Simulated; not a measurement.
# O6PtNa2H6, r2SCAN: a self-consistent calculation at fixed positions

Program: an electronic-structure code (development build), plane waves with its own PAW datasets. The cell matches entry 1524013 of the Crystallography Open Database, at 1.040 times its volume per atom.

## Input

Lengths are in Å, energies in eV and positions fractional. Keys for the starting density, mixing and convergence are left out.

```yaml
crystal:
  lattice:
    - [2.953679, 5.115918, 0.0]
    - [-2.953679, 5.115918, 0.0]
    - [0.0, 0.0, 4.817268]
  atoms:
    - { symbol: O, position: [0.296, 0.727, 0.256] }
    - { symbol: O, position: [0.977, 0.296, 0.256] }
    - { symbol: O, position: [0.727, 0.977, 0.256] }
    - { symbol: O, position: [0.704, 0.273, 0.744] }
    - { symbol: O, position: [0.023, 0.704, 0.744] }
    - { symbol: O, position: [0.273, 0.023, 0.744] }
    - { symbol: Pt, position: [0.0, 0.0, 0.0] }
    - { symbol: Na, position: [0.3333, 0.3334, 0.0] }
    - { symbol: Na, position: [0.6667, 0.6666, 0.0] }
    - { symbol: H, position: [0.346, 0.803, 0.404] }
    - { symbol: H, position: [0.851, 0.346, 0.404] }
    - { symbol: H, position: [0.803, 0.851, 0.404] }
    - { symbol: H, position: [0.654, 0.197, 0.596] }
    - { symbol: H, position: [0.149, 0.654, 0.596] }
    - { symbol: H, position: [0.197, 0.149, 0.596] }
kpoints:
  mp_grid: { grid: [4, 4, 4], shift: [0.0, 0.0, 0.0] }
magnetization:
  spin_polarized: false
scf:
  occupations: { method: tetrahedron }
  lower_state_search: "off"
hamiltonian:
  pseudopotentials: { kind: paw }
  xc: r2scan
basis:
  ecutwfc: 500
```

## Result

- Free energy: -19022.7006 eV per cell, -1268.1800 eV per atom (its zero depends on the PAW datasets)
- Valence electrons: 78
- k-points at the start of the run: 36
- Spin: not polarised

Electrons near each atom are the smooth valence density's integral over a sphere (radii in Å: O 0.95, Pt 1.40, Na 1.40, H 0.66). The spheres may overlap, only waves up to 11 Å⁻¹ are summed, and the values aren't ionic charges.

| Atom | Electrons |
|---|---|
| O 1 | 5.84 |
| O 2 | 5.84 |
| O 3 | 5.84 |
| O 4 | 5.84 |
| O 5 | 5.84 |
| O 6 | 5.84 |
| Pt 7 | 17.02 |
| Na 8 | 8.34 |
| Na 9 | 8.34 |
| H 10 | 1.06 |
| H 11 | 1.07 |
| H 12 | 1.07 |
| H 13 | 1.06 |
| H 14 | 1.07 |
| H 15 | 1.07 |

Long-wave Fourier components of the smooth valence density, as its integral over the cell times exp(-iG·r), in electrons:

| h k l | d, Å | Re | Im |
|---|---|---|---|
| 0 1 0 | 5.116 | 13.5 | 0.00 |
| 1 0 0 | 5.116 | 13.6 | 0.00 |
| 1 1 0 | 5.116 | 13.6 | 0.00 |
| 0 0 1 | 4.817 | 25.1 | 0.00 |
| 0 1 1 | 3.507 | 6.67 | 0.00 |
| 0 1 -1 | 3.507 | 1.96 | 0.00 |
| 1 0 1 | 3.507 | 6.68 | 0.00 |
| 1 0 -1 | 3.507 | 1.97 | 0.00 |
| 1 1 1 | 3.507 | 1.97 | 0.00 |
| 1 1 -1 | 3.507 | 6.68 | 0.00 |
| 1 -1 0 | 2.954 | 10.8 | 0.00 |
| 1 2 0 | 2.954 | 10.8 | 0.00 |
| 2 1 0 | 2.954 | 10.8 | 0.00 |
| 0 2 0 | 2.558 | -5.04 | 0.00 |

This state isn't known to be the ground state.
